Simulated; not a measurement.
# Sr6Ga2N6, r2SCAN: a self-consistent calculation at fixed positions

Program: an electronic-structure code (development build), plane waves with its own PAW datasets. The cell matches entry 4313275 of the Crystallography Open Database, at 1.007 times its volume per atom.

## Input

Lengths are in Å, energies in eV and positions fractional. Keys for the starting density, mixing and convergence are left out.

```yaml
crystal:
  lattice:
    - [7.602594, 0.0, 0.0]
    - [-3.801297, 6.584043, 0.0]
    - [0.0, 0.0, 5.423264]
  atoms:
    - { symbol: Sr, position: [0.35678, 0.28378, 0.25] }
    - { symbol: Sr, position: [0.073, 0.35678, 0.75] }
    - { symbol: Sr, position: [0.71622, 0.073, 0.25] }
    - { symbol: Sr, position: [0.64322, 0.71622, 0.75] }
    - { symbol: Sr, position: [0.927, 0.64322, 0.25] }
    - { symbol: Sr, position: [0.28378, 0.927, 0.75] }
    - { symbol: Ga, position: [0.3333, 0.6667, 0.25] }
    - { symbol: Ga, position: [0.6666, 0.3333, 0.75] }
    - { symbol: "N", position: [0.0922, 0.3988, 0.25] }
    - { symbol: "N", position: [0.6934, 0.0922, 0.75] }
    - { symbol: "N", position: [0.6012, 0.6934, 0.25] }
    - { symbol: "N", position: [0.9078, 0.6012, 0.75] }
    - { symbol: "N", position: [0.3066, 0.9078, 0.25] }
    - { symbol: "N", position: [0.3988, 0.3066, 0.75] }
kpoints:
  mp_grid: { grid: [3, 3, 4], shift: [0.0, 0.0, 0.5] }
magnetization:
  spin_polarized: false
scf:
  occupations: { method: methfessel_paxton, width: 0.211 }
  lower_state_search: "off"
hamiltonian:
  pseudopotentials: { kind: paw }
  xc: r2scan
basis:
  ecutwfc: 500
```

## Result

- Free energy: -31231.3339 eV per cell, -2230.8096 eV per atom (its zero depends on the PAW datasets)
- Energy extrapolated to zero smearing: -31231.3340 eV per cell
- Valence electrons: 116
- k-points at the start of the run: 10
- Spin: not polarised

Electrons near each atom are the smooth valence density's integral over a sphere (radii in Å: Sr 1.40, Ga 1.40, N 1.02). The spheres may overlap, only waves up to 11 Å⁻¹ are summed, and the values aren't ionic charges.

| Atom | Electrons |
|---|---|
| Sr 1 | 8.11 |
| Sr 2 | 8.10 |
| Sr 3 | 8.11 |
| Sr 4 | 8.11 |
| Sr 5 | 8.10 |
| Sr 6 | 8.11 |
| Ga 7 | 12.73 |
| Ga 8 | 12.73 |
| N 9 | 4.76 |
| N 10 | 4.76 |
| N 11 | 4.76 |
| N 12 | 4.76 |
| N 13 | 4.76 |
| N 14 | 4.76 |

Long-wave Fourier components of the smooth valence density, as its integral over the cell times exp(-iG·r), in electrons:

| h k l | d, Å | Re | Im |
|---|---|---|---|
| 0 1 0 | 6.584 | -13.9 | 0.00 |
| 1 0 0 | 6.584 | -13.9 | 0.00 |
| 1 -1 0 | 6.584 | -13.9 | 0.00 |
| 0 1 1 | 4.186 | 17.9 | 0.00 |
| 0 1 -1 | 4.186 | -17.9 | 0.00 |
| 1 0 1 | 4.186 | -17.9 | -0.01 |
| 1 0 -1 | 4.186 | 17.9 | 0.01 |
| 1 -1 1 | 4.186 | 17.9 | 0.01 |
| 1 -1 -1 | 4.186 | -17.9 | -0.01 |
| 1 1 0 | 3.801 | -4.55 | 0.01 |
| 1 -2 0 | 3.801 | -4.55 | 0.01 |
| 2 -1 0 | 3.801 | -4.55 | 0.01 |
| 0 2 0 | 3.292 | -15.4 | 0.00 |
| 2 0 0 | 3.292 | -15.4 | -0.01 |

This state isn't known to be the ground state.
